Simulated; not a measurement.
# CaCuO2, HSE06: a self-consistent calculation at fixed positions

Program: an electronic-structure code (development build), plane waves with its own PAW datasets. The cell is strained, with displaced atoms. It was generated, and needn't be a real material.

## Input

Lengths are in Å, energies in eV and positions fractional. Keys for the starting density, mixing and convergence are left out.

```yaml
crystal:
  lattice:
    - [3.930575, 0.135607, -0.011424]
    - [0.135607, 3.820813, 0.091118]
    - [-0.009413, 0.075078, 3.09766]
  atoms:
    - { symbol: Ca, position: [0.503759, 0.500017, 0.512299] }
    - { symbol: Cu, position: [0.007653, 0.974231, 0.032139], spin: 1.0 }
    - { symbol: O, position: [0.997534, 0.485399, 0.007454] }
    - { symbol: O, position: [0.503314, 0.995099, 0.998757] }
kpoints:
  mp_grid: { grid: [5, 5, 6], shift: [0, 0, 0] }
magnetization:
  spin_polarized: true
scf:
  occupations: { method: methfessel_paxton, width: 0.2647 }
hamiltonian:
  pseudopotentials: { kind: paw }
  xc: hse06
basis:
  ecutwfc: 420
```

## Result

- Free energy: -9578.0927 eV per cell, -2394.5232 eV per atom (its zero depends on the PAW datasets)
- Energy extrapolated to zero smearing: -9578.0932 eV per cell
- Valence electrons: 41
- k-points at the start of the run: 76
- Spin: collinear
- Total spin moment of the cell: about 1.0 μB

Electrons near each atom are the smooth valence density's integral over a sphere (radii in Å: Ca 1.40, Cu 1.40, O 0.95). The spheres may overlap, only waves up to 11 Å⁻¹ are summed, and the values aren't ionic charges. The spin moments are the program's own, from other spheres that don't overlap.

| Atom | Electrons | Spin moment, μB |
|---|---|---|
| Ca 1 | 8.60 | -0.01 |
| Cu 2 | 19.12 | 0.72 |
| O 3 | 5.76 | 0.13 |
| O 4 | 5.74 | 0.15 |

Long-wave Fourier components of the smooth valence density, as its integral over the cell times exp(-iG·r), in electrons:

| h k l | d, Å | Re | Im |
|---|---|---|---|
| 1 0 0 | 3.923 | 9.00 | -0.41 |
| 0 1 0 | 3.811 | 8.81 | 2.23 |
| 0 0 1 | 3.095 | 17.9 | -2.66 |
| 1 1 0 | 2.835 | 10.5 | 0.95 |
| 1 -1 0 | 2.642 | 9.99 | -2.43 |
| 0 1 1 | 2.461 | 17.7 | -0.91 |
| 1 0 -1 | 2.440 | 17.4 | 2.59 |
| 1 0 1 | 2.420 | 17.1 | -3.73 |
| 0 1 -1 | 2.347 | 16.3 | 4.44 |
| 1 1 1 | 2.122 | 1.41 | -0.92 |
| 1 1 -1 | 2.060 | 1.07 | 2.93 |
| 1 -1 -1 | 2.050 | 1.62 | -0.02 |
| 1 -1 1 | 1.972 | 0.93 | -3.68 |
| 2 0 0 | 1.962 | 20.6 | -1.28 |

This state isn't known to be the ground state.
